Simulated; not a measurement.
# Rh4, PBE: a self-consistent calculation at fixed positions

Program: an electronic-structure code (development build), plane waves with its own PAW datasets. The cell is disordered. It was generated, and needn't be a real material.

## Input

Lengths are in Å, energies in eV and positions fractional. Keys for the starting density, mixing and convergence are left out.

```yaml
crystal:
  lattice:
    - [4.581302, 0.098229, 0.465674]
    - [-0.412454, 4.09714, 0.258659]
    - [-0.964189, 0.193636, 4.046737]
  atoms:
    - { symbol: Rh, position: [0.064058, 0.621525, 0.691271] }
    - { symbol: Rh, position: [0.535626, 0.274203, 0.640108] }
    - { symbol: Rh, position: [0.542384, 0.758442, 0.123912] }
    - { symbol: Rh, position: [0.035742, 0.157898, 0.230603] }
kpoints:
  mp_grid: { grid: [4, 5, 5], shift: [0.0, 0.0, 0.0] }
magnetization:
  spin_polarized: false
scf:
  occupations: { method: fermi_dirac }
  lower_state_search: "off"
hamiltonian:
  pseudopotentials: { kind: paw }
  xc: pbe
basis:
  ecutwfc: 420
```

## Result

- Free energy: -25607.8776 eV per cell, -6401.9694 eV per atom (its zero depends on the PAW datasets)
- Energy extrapolated to zero smearing: -25607.6860 eV per cell
- Valence electrons: 68
- k-points at the start of the run: 51
- Spin: not polarised

Electrons near each atom are the smooth valence density's integral over a sphere (radii in Å: Rh 1.40). The spheres may overlap, only waves up to 11 Å⁻¹ are summed, and the values aren't ionic charges.

| Atom | Electrons |
|---|---|
| Rh 1 | 15.90 |
| Rh 2 | 15.90 |
| Rh 3 | 15.86 |
| Rh 4 | 15.87 |

Long-wave Fourier components of the smooth valence density, as its integral over the cell times exp(-iG·r), in electrons:

| h k l | d, Å | Re | Im |
|---|---|---|---|
| 1 0 0 | 4.559 | -0.62 | -1.78 |
| 0 0 1 | 4.098 | -2.14 | 0.10 |
| 0 1 0 | 4.085 | -3.57 | -1.77 |
| 1 0 -1 | 3.253 | -4.98 | 3.91 |
| 1 -1 0 | 3.130 | -0.83 | 3.55 |
| 0 1 1 | 3.088 | 4.90 | -4.16 |
| 1 1 0 | 2.961 | 0.06 | -0.43 |
| 1 0 1 | 2.877 | -1.25 | -0.24 |
| 1 -1 -1 | 2.733 | -18.1 | 32.5 |
| 0 1 -1 | 2.731 | 4.63 | 23.1 |
| 1 1 1 | 2.410 | -29.4 | -16.4 |
| 1 1 -1 | 2.390 | 24.5 | -12.7 |
| 1 -1 1 | 2.298 | 24.9 | -1.99 |
| 2 0 0 | 2.280 | 26.9 | -16.8 |

This state isn't known to be the ground state.
